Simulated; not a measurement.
# Ni2Ti2O6, PBE: a self-consistent calculation at fixed positions

Program: an electronic-structure code (development build), plane waves with its own PAW datasets. The cell is strained, with displaced atoms. It was generated, and needn't be a real material.

## Input

Lengths are in Å, energies in eV and positions fractional. Keys for the starting density, mixing and convergence are left out.

```yaml
crystal:
  lattice:
    - [2.291792, -1.602566, -4.103461]
    - [0.060385, 2.825215, -4.078269]
    - [3.095432, 1.695023, 4.0876]
  atoms:
    - { symbol: Ni, position: [0.352288, 0.358354, 0.06595] }
    - { symbol: Ni, position: [0.661653, 0.655542, 0.943281] }
    - { symbol: Ti, position: [0.137227, 0.140988, 0.418755] }
    - { symbol: Ti, position: [0.844953, 0.85408, 0.562756] }
    - { symbol: O, position: [0.53902, 0.951979, 0.751107] }
    - { symbol: O, position: [0.240687, 0.554063, 0.748023] }
    - { symbol: O, position: [0.93528, 0.262881, 0.746616] }
    - { symbol: O, position: [0.429007, 0.074041, 0.238272] }
    - { symbol: O, position: [0.749916, 0.460779, 0.268307] }
    - { symbol: O, position: [0.055779, 0.746618, 0.242144] }
kpoints:
  mp_grid: { grid: [5, 4, 4], shift: [0.0, 0.0, 0.5] }
magnetization:
  spin_polarized: false
scf:
  occupations: { method: fermi_dirac }
  lower_state_search: "off"
hamiltonian:
  pseudopotentials: { kind: paw }
  xc: pbe
basis:
  ecutwfc: 420
```

## Result

- Free energy: -20087.4992 eV per cell, -2008.7499 eV per atom (its zero depends on the PAW datasets)
- Energy extrapolated to zero smearing: -20087.3529 eV per cell
- Valence electrons: 96
- k-points at the start of the run: 40
- Spin: not polarised

Electrons near each atom are the smooth valence density's integral over a sphere (radii in Å: Ni 1.38, Ti 1.40, O 0.95). The spheres may overlap, only waves up to 11 Å⁻¹ are summed, and the values aren't ionic charges.

| Atom | Electrons |
|---|---|
| Ni 1 | 18.30 |
| Ni 2 | 18.13 |
| Ti 3 | 11.85 |
| Ti 4 | 11.67 |
| O 5 | 5.73 |
| O 6 | 5.70 |
| O 7 | 5.69 |
| O 8 | 5.75 |
| O 9 | 5.75 |
| O 10 | 5.74 |

Long-wave Fourier components of the smooth valence density, as the integral over the cell of the density times exp(-iG·r), in electrons:

| h k l | d, Å | Re | Im |
|---|---|---|---|
| 0 0 1 | 4.615 | 12.2 | -1.72 |
| 0 1 0 | 4.138 | -8.02 | 0.64 |
| 1 1 -1 | 4.090 | -9.41 | 2.01 |
| 1 0 0 | 4.082 | -6.21 | 0.64 |
| 1 0 -1 | 3.682 | -12.6 | -0.54 |
| 1 1 0 | 3.676 | -17.7 | 0.29 |
| 0 1 -1 | 3.595 | -13.1 | 0.47 |
| 0 1 1 | 2.739 | -30.3 | 1.10 |
| 1 1 -2 | 2.678 | -32.6 | 0.74 |
| 1 0 1 | 2.671 | -30.6 | -0.56 |
| 2 1 -1 | 2.483 | 26.2 | -1.88 |
| 1 2 -1 | 2.480 | 24.5 | -1.58 |
| 1 -1 0 | 2.478 | 25.2 | -0.96 |
| 1 0 -2 | 2.348 | 2.19 | 0.84 |

This state isn't known to be the ground state. Spin polarisation was switched off, and a magnetic state may lie much lower.
